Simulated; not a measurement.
# PbGeS4Li2, r2SCAN: a self-consistent calculation at fixed positions

Program: an electronic-structure code (development build), plane waves with its own PAW datasets. The cell is strained, with displaced atoms. It was generated, and needn't be a real material.

## Input

Lengths are in Å, energies in eV and positions fractional. Keys for the starting density, mixing and convergence are left out.

```yaml
crystal:
  lattice:
    - [-3.194421, 3.194769, 3.828397]
    - [3.241161, -3.296677, 3.953334]
    - [3.188403, 3.29066, -3.914049]
  atoms:
    - { symbol: Pb, position: [0.002744, 0.008995, 0.997369] }
    - { symbol: Ge, position: [0.520219, 0.503953, 0.010895] }
    - { symbol: S, position: [0.458751, 0.455566, 0.603657] }
    - { symbol: S, position: [0.508732, 0.139983, 0.983341] }
    - { symbol: S, position: [0.851179, 0.847007, 0.365905] }
    - { symbol: S, position: [0.142121, 0.54415, 0.974153] }
    - { symbol: Li, position: [0.724311, 0.266195, 0.50273] }
    - { symbol: Li, position: [0.281813, 0.744922, 0.505819] }
kpoints:
  mp_grid: { grid: [4, 4, 4], shift: [0.0, 0.5, 0.0] }
magnetization:
  spin_polarized: false
scf:
  occupations: { method: fermi_dirac, width: 0.0743 }
  lower_state_search: "off"
hamiltonian:
  pseudopotentials: { kind: paw }
  xc: r2scan
basis:
  ecutwfc: 500
```

## Result

- Free energy: -20264.3421 eV per cell, -2533.0428 eV per atom (its zero depends on the PAW datasets)
- Energy extrapolated to zero smearing: -20264.3421 eV per cell
- Valence electrons: 58
- k-points at the start of the run: 32
- Spin: not polarised

Electrons near each atom are the smooth valence density's integral over a sphere (radii in Å: Pb 1.40, Ge 1.40, S 1.32, Li 1.40). The spheres may overlap, only waves up to 11 Å⁻¹ are summed, and the values aren't ionic charges.

| Atom | Electrons |
|---|---|
| Pb 1 | 11.76 |
| Ge 2 | 13.75 |
| S 3 | 5.47 |
| S 4 | 5.48 |
| S 5 | 5.54 |
| S 6 | 5.41 |
| Li 7 | 2.94 |
| Li 8 | 2.84 |

Long-wave Fourier components of the smooth valence density, as its integral over the cell times exp(-iG·r), in electrons:

| h k l | d, Å | Re | Im |
|---|---|---|---|
| 0 1 -1 | 5.046 | -4.19 | 0.00 |
| 0 1 0 | 4.985 | -4.75 | -0.08 |
| 1 0 -1 | 4.927 | -4.29 | 0.26 |
| 1 0 0 | 4.918 | -5.24 | 0.52 |
| 1 -1 0 | 4.569 | 19.4 | -1.71 |
| 0 0 1 | 4.562 | 19.3 | 0.05 |
| 1 1 -1 | 3.890 | 9.71 | -1.48 |
| 1 -1 1 | 3.242 | 12.5 | -2.64 |
| 1 -1 -1 | 3.215 | 12.9 | 0.68 |
| 0 2 -1 | 3.002 | 19.7 | -10.2 |
| 1 1 -2 | 2.974 | 21.2 | 7.22 |
| 1 1 0 | 2.945 | 19.1 | 6.11 |
| 2 0 -1 | 2.923 | 19.2 | -9.63 |
| 1 -2 1 | 2.741 | -1.52 | -2.10 |

This state isn't known to be the ground state.
